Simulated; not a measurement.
# N4Be4Ca2, r2SCAN: a self-consistent calculation at fixed positions

Program: an electronic-structure code (development build), plane waves with its own PAW datasets. The cell is strained, with displaced atoms. It was generated, and needn't be a real material.

## Input

Lengths are in Å, energies in eV and positions fractional. Keys for the starting density, mixing and convergence are left out.

```yaml
crystal:
  lattice:
    - [-2.752246, 2.684387, 3.422405]
    - [2.680667, -2.821674, 3.475524]
    - [2.799548, 2.868977, -3.533387]
  atoms:
    - { symbol: "N", position: [0.351824, 0.835674, 0.176159] }
    - { symbol: "N", position: [0.835813, 0.676293, 0.501504] }
    - { symbol: "N", position: [0.663456, 0.172527, 0.827482] }
    - { symbol: "N", position: [0.158444, 0.311966, 0.483784] }
    - { symbol: Be, position: [0.869361, 0.375275, 0.253211] }
    - { symbol: Be, position: [0.375762, 0.121202, 0.492537] }
    - { symbol: Be, position: [0.121878, 0.623658, 0.749622] }
    - { symbol: Be, position: [0.62933, 0.88552, 0.519768] }
    - { symbol: Ca, position: [0.244713, 0.247991, 0.997371] }
    - { symbol: Ca, position: [0.739165, 0.76949, 0.004866] }
kpoints:
  mp_grid: { grid: [4, 4, 5], shift: [0.5, 0.5, 0.5] }
magnetization:
  spin_polarized: false
scf:
  occupations: { method: fermi_dirac, width: 0.0505 }
  lower_state_search: "off"
hamiltonian:
  pseudopotentials: { kind: paw }
  xc: r2scan
basis:
  ecutwfc: 500
```

## Result

- Free energy: -5568.2698 eV per cell, -556.8270 eV per atom (its zero depends on the PAW datasets)
- Energy extrapolated to zero smearing: -5568.2698 eV per cell
- Valence electrons: 48
- k-points at the start of the run: 40
- Spin: not polarised

Electrons near each atom are the smooth valence density's integral over a sphere (radii in Å: N 1.02, Be 1.31, Ca 1.40). The spheres may overlap, only waves up to 11 Å⁻¹ are summed, and the values aren't ionic charges.

| Atom | Electrons |
|---|---|
| N 1 | 5.13 |
| N 2 | 5.14 |
| N 3 | 5.16 |
| N 4 | 5.13 |
| Be 5 | 3.89 |
| Be 6 | 4.32 |
| Be 7 | 3.66 |
| Be 8 | 4.37 |
| Ca 9 | 8.53 |
| Ca 10 | 8.55 |

Long-wave Fourier components of the smooth valence density, as the integral over the cell of the density times exp(-iG·r), in electrons:

| h k l | d, Å | Re | Im |
|---|---|---|---|
| 0 1 -1 | 4.409 | -0.08 | 0.00 |
| 1 0 -1 | 4.332 | -0.49 | -0.09 |
| 0 1 0 | 4.247 | 1.73 | -0.34 |
| 1 0 0 | 4.241 | -0.50 | 0.38 |
| 0 0 1 | 3.932 | 7.22 | -0.47 |
| 1 -1 0 | 3.867 | 7.86 | 1.48 |
| 1 1 -1 | 3.446 | 6.45 | -0.41 |
| 1 -1 1 | 2.775 | 4.43 | 1.04 |
| 1 -1 -1 | 2.739 | 2.96 | 1.48 |
| 1 1 -2 | 2.648 | -14.3 | -0.05 |
| 0 2 -1 | 2.590 | -12.9 | 1.35 |
| 2 0 -1 | 2.556 | -13.5 | -0.59 |
| 1 1 0 | 2.538 | -13.6 | -0.46 |
| 0 1 -2 | 2.378 | -7.65 | 0.20 |

This state isn't known to be the ground state.
